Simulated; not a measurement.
# MnNb, r2SCAN: a self-consistent calculation at fixed positions

Program: an electronic-structure code (development build), plane waves with its own PAW datasets. The system is an isolated atom, molecule or cluster in a periodic box.

## Input

Lengths are in Å, energies in eV and positions fractional. Keys for the starting density, mixing and convergence are left out.

```yaml
crystal:
  lattice:
    - [14.130564, 0.0, 0.0]
    - [0.0, 14.130564, 0.0]
    - [0.0, 0.0, 14.130564]
  atoms:
    - { symbol: Mn, position: [0.5, 0.5, 0.326154363], spin: 5.0 }
    - { symbol: Nb, position: [0.5, 0.5, 0.673845637], spin: 5.0 }
kpoints:
  mp_grid: { grid: [1, 1, 1], shift: [0.0, 0.0, 0.0] }
magnetization:
  spin_polarized: true
scf:
  occupations: { method: fermi_dirac }
hamiltonian:
  pseudopotentials: { kind: paw }
  xc: r2scan
basis:
  ecutwfc: 500
```

## Result

- Free energy: -8458.0654 eV per cell, -4229.0327 eV per atom (its zero depends on the PAW datasets)
- Energy extrapolated to zero smearing: -8458.0311 eV per cell
- Valence electrons: 28
- k-points at the start of the run: 1
- Spin: collinear
- Total spin moment of the cell: about 10.0 μB

Electrons near each atom are the smooth valence density's integral over a sphere (radii in Å: Mn 1.40, Nb 1.40). The spheres may overlap, only waves up to 11 Å⁻¹ are summed, and the values aren't ionic charges. The spin moments are the program's own, from other spheres that don't overlap.

| Atom | Electrons | Spin moment, μB |
|---|---|---|
| Mn 1 | 13.52 | 5.10 |
| Nb 2 | 11.10 | 4.47 |

Long-wave Fourier components of the smooth valence density, as its integral over the cell times exp(-iG·r), in electrons:

| h k l | d, Å | Re | Im |
|---|---|---|---|
| 0 0 1 | 14.131 | -12.6 | -1.84 |
| 0 1 0 | 14.131 | -27.2 | 0.00 |
| 1 0 0 | 14.131 | -27.2 | 0.00 |
| 0 1 1 | 9.992 | 12.2 | 1.95 |
| 0 1 -1 | 9.992 | 12.2 | -1.95 |
| 1 0 1 | 9.992 | 12.2 | 1.95 |
| 1 0 -1 | 9.992 | 12.2 | -1.95 |
| 1 1 0 | 9.992 | 26.4 | 0.00 |
| 1 -1 0 | 9.992 | 26.4 | 0.00 |
| 1 1 1 | 8.158 | -11.9 | -2.04 |
| 1 1 -1 | 8.158 | -11.9 | 2.04 |
| 1 -1 1 | 8.158 | -11.9 | -2.04 |
| 1 -1 -1 | 8.158 | -11.9 | 2.04 |
| 0 0 2 | 7.065 | -14.4 | 1.90 |

This state isn't known to be the ground state.
